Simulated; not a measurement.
# Bi2Fe2O6, PBE: a self-consistent calculation at fixed positions

Program: an electronic-structure code (development build), plane waves with its own PAW datasets. The cell matches entry 2102916 of the Crystallography Open Database, at 0.961 times its volume per atom.

## Input

Lengths are in Å, energies in eV and positions fractional. Keys for the starting density, mixing and convergence are left out.

```yaml
crystal:
  lattice:
    - [2.76493699, 1.59633996, 4.58990907]
    - [-2.76493699, 1.59633996, 4.58990907]
    - [0.0, -3.19267006, 4.58990907]
  symmetry: { detect: false, time_reversal: true }
  atoms:
    - { symbol: Bi, position: [0.0, 0.0, 0.0] }
    - { symbol: Bi, position: [0.5, 0.5, 0.5] }
    - { symbol: Fe, position: [0.22182, 0.22182, 0.22182], spin: 4.0 }
    - { symbol: Fe, position: [0.72182, 0.72182, 0.72182], spin: 4.0 }
    - { symbol: O, position: [0.40214, 0.52234, 0.93644] }
    - { symbol: O, position: [0.93644, 0.40214, 0.52234] }
    - { symbol: O, position: [0.52234, 0.93644, 0.40214] }
    - { symbol: O, position: [0.43644, 0.02234, 0.90214] }
    - { symbol: O, position: [0.02234, 0.90214, 0.43644] }
    - { symbol: O, position: [0.90214, 0.43644, 0.02234] }
kpoints:
  mp_grid: { grid: [4, 4, 4], shift: [0.0, 0.0, 0.0] }
magnetization:
  spin_polarized: true
scf:
  occupations: { method: gaussian, width: 0.1504 }
  lower_state_search: standard
hamiltonian:
  pseudopotentials: { kind: paw }
  xc: pbe
basis:
  ecutwfc: 420
```

## Result

- Free energy: -37155.8366 eV per cell, -3715.5837 eV per atom (its zero depends on the PAW datasets)
- Energy extrapolated to zero smearing: -37155.8366 eV per cell
- Valence electrons: 98
- k-points at the start of the run: 36
- Spin: collinear
- Total spin moment of the cell: about 0.0 μB

Electrons near each atom are the smooth valence density's integral over a sphere (radii in Å: Bi 1.40, Fe 1.40, O 0.95). The spheres may overlap, only waves up to 11 Å⁻¹ are summed, and the values aren't ionic charges. The spin moments are the program's own, from other spheres that don't overlap.

| Atom | Electrons | Spin moment, μB |
|---|---|---|
| Bi 1 | 12.67 | 0.00 |
| Bi 2 | 12.67 | 0.00 |
| Fe 3 | 16.10 | 3.42 |
| Fe 4 | 16.10 | -3.42 |
| O 5 | 5.69 | 0.06 |
| O 6 | 5.68 | 0.06 |
| O 7 | 5.68 | 0.06 |
| O 8 | 5.69 | -0.06 |
| O 9 | 5.69 | -0.06 |
| O 10 | 5.69 | -0.06 |

Long-wave Fourier components of the smooth valence density, as its integral over the cell times exp(-iG·r), in electrons:

| h k l | d, Å | Re | Im |
|---|---|---|---|
| 1 1 0 | 3.931 | -10.4 | -15.4 |
| 1 0 1 | 3.931 | -10.4 | -15.4 |
| 0 1 1 | 3.931 | -10.4 | -15.4 |
| 2 1 1 | 2.795 | 26.4 | 8.10 |
| 1 2 1 | 2.795 | 26.4 | 8.10 |
| 1 1 2 | 2.795 | 26.4 | 8.10 |
| 1 -1 0 | 2.765 | 26.4 | 0.00 |
| 0 1 -1 | 2.765 | 26.4 | 0.00 |
| 1 0 -1 | 2.765 | 26.4 | 0.00 |
| 2 1 0 | 2.368 | 8.09 | -6.70 |
| 1 2 0 | 2.368 | -8.09 | 6.70 |
| 2 0 1 | 2.368 | -8.09 | 6.70 |
| 0 2 1 | 2.368 | 8.09 | -6.70 |
| 1 0 2 | 2.368 | 8.09 | -6.70 |

This state isn't known to be the ground state.
